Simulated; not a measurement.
# Pb2Pd2O4, revPBE: a self-consistent calculation at fixed positions

Program: an electronic-structure code (development build), plane waves with its own PAW datasets. The cell is strained, with displaced atoms. It was generated, and needn't be a real material.

## Input

Lengths are in Å, energies in eV and positions fractional. Keys for the starting density, mixing and convergence are left out.

```yaml
crystal:
  lattice:
    - [-0.009747, -0.027322, 4.753966]
    - [4.664534, -2.826527, 2.383104]
    - [4.642675, 2.771797, -2.402892]
  atoms:
    - { symbol: Pb, position: [0.977856, 0.726072, 0.261146] }
    - { symbol: Pb, position: [0.883714, 0.28553, 0.686762] }
    - { symbol: Pd, position: [0.500333, 0.959325, 0.48929] }
    - { symbol: Pd, position: [0.512599, 0.508787, 0.002787] }
    - { symbol: O, position: [0.097277, 0.321933, 0.37473] }
    - { symbol: O, position: [0.524253, 0.121713, 0.136774] }
    - { symbol: O, position: [0.05485, 0.63841, 0.706459] }
    - { symbol: O, position: [0.46296, 0.912427, 0.838776] }
kpoints:
  mp_grid: { grid: [5, 4, 4], shift: [0.5, 0.0, 0.5] }
magnetization:
  spin_polarized: false
scf:
  occupations: { method: fermi_dirac }
  lower_state_search: "off"
hamiltonian:
  pseudopotentials: { kind: paw }
  xc: revpbe
basis:
  ecutwfc: 420
```

## Result

- Free energy: -40059.3816 eV per cell, -5007.4227 eV per atom (its zero depends on the PAW datasets)
- Energy extrapolated to zero smearing: -40059.3550 eV per cell
- Valence electrons: 88
- k-points at the start of the run: 40
- Spin: not polarised

Electrons near each atom are the smooth valence density's integral over a sphere (radii in Å: Pb 1.40, Pd 1.40, O 0.95). The spheres may overlap, only waves up to 11 Å⁻¹ are summed, and the values aren't ionic charges.

| Atom | Electrons |
|---|---|
| Pb 1 | 12.18 |
| Pb 2 | 11.87 |
| Pd 3 | 17.48 |
| Pd 4 | 17.49 |
| O 5 | 5.68 |
| O 6 | 5.57 |
| O 7 | 5.71 |
| O 8 | 5.58 |

Long-wave Fourier components of the smooth valence density, as the integral over the cell of the density times exp(-iG·r), in electrons:

| h k l | d, Å | Re | Im |
|---|---|---|---|
| 0 1 0 | 4.804 | -1.73 | 3.11 |
| 0 0 1 | 4.755 | -3.65 | -0.24 |
| 0 1 1 | 4.653 | -13.2 | -0.41 |
| 1 0 -1 | 4.241 | -10.3 | 1.43 |
| 1 1 0 | 4.226 | -10.8 | -1.75 |
| 1 1 -1 | 3.637 | 8.75 | -2.68 |
| 1 0 0 | 3.596 | -12.0 | 3.18 |
| 1 2 0 | 2.871 | -36.9 | -7.59 |
| 1 -1 -1 | 2.860 | 28.7 | 1.98 |
| 1 0 -2 | 2.860 | -40.4 | 0.26 |
| 1 1 1 | 2.830 | 32.0 | 10.3 |
| 0 1 -1 | 2.785 | -18.2 | 2.48 |
| 0 2 1 | 2.724 | 2.86 | -6.73 |
| 0 1 2 | 2.697 | -3.39 | 0.54 |

This state isn't known to be the ground state.
